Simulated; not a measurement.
# PrPb3, a composed functional: a self-consistent calculation at fixed positions

Program: an electronic-structure code (development build), plane waves with its own PAW datasets. The cell matches entry 1522503 of the Crystallography Open Database, at 1.036 times its volume per atom.

## Input

Lengths are in Å, energies in eV and positions fractional. Keys for the starting density, mixing and convergence are left out.

```yaml
crystal:
  lattice:
    - [4.917937, 0.0, 0.0]
    - [0.0, 4.917937, 0.0]
    - [0.0, 0.0, 4.917937]
  atoms:
    - { symbol: Pr, position: [0.0, 0.0, 0.0] }
    - { symbol: Pb, position: [0.0, 0.5, 0.5] }
    - { symbol: Pb, position: [0.5, 0.0, 0.5] }
    - { symbol: Pb, position: [0.5, 0.5, 0.0] }
kpoints:
  mp_grid: { grid: [4, 4, 4], shift: [0.0, 0.0, 0.0] }
magnetization:
  spin_polarized: false
scf:
  occupations: { method: methfessel_paxton, width: 0.0616 }
  lower_state_search: "off"
hamiltonian:
  pseudopotentials: { kind: paw }
  xc: { exchange: pbe, correlation: vwn5 }
basis:
  ecutwfc: 420
```

## Result

- Free energy: -43016.0978 eV per cell, -10754.0245 eV per atom (its zero depends on the PAW datasets)
- Energy extrapolated to zero smearing: -43016.0969 eV per cell
- Valence electrons: 55
- k-points at the start of the run: 10
- Spin: not polarised

Electrons near each atom are the smooth valence density's integral over a sphere (radii in Å: Pr 1.40, Pb 1.40). The spheres may overlap, only waves up to 11 Å⁻¹ are summed, and the values aren't ionic charges.

| Atom | Electrons |
|---|---|
| Pr 1 | 10.45 |
| Pb 2 | 12.10 |
| Pb 3 | 12.10 |
| Pb 4 | 12.10 |

Long-wave Fourier components of the smooth valence density, as its integral over the cell times exp(-iG·r), in electrons:

| h k l | d, Å | Re | Im |
|---|---|---|---|
| 0 0 1 | 4.918 | -1.65 | 0.00 |
| 0 1 0 | 4.918 | -1.65 | 0.00 |
| 1 0 0 | 4.918 | -1.65 | 0.00 |
| 0 1 1 | 3.478 | -1.95 | 0.00 |
| 0 1 -1 | 3.478 | -1.95 | 0.00 |
| 1 0 1 | 3.478 | -1.95 | 0.00 |
| 1 0 -1 | 3.478 | -1.95 | 0.00 |
| 1 1 0 | 3.478 | -1.95 | 0.00 |
| 1 -1 0 | 3.478 | -1.95 | 0.00 |
| 1 1 1 | 2.839 | 26.4 | 0.00 |
| 1 1 -1 | 2.839 | 26.4 | 0.00 |
| 1 -1 1 | 2.839 | 26.4 | 0.00 |
| 1 -1 -1 | 2.839 | 26.4 | 0.00 |
| 0 0 2 | 2.459 | 21.7 | 0.00 |

This state isn't known to be the ground state.
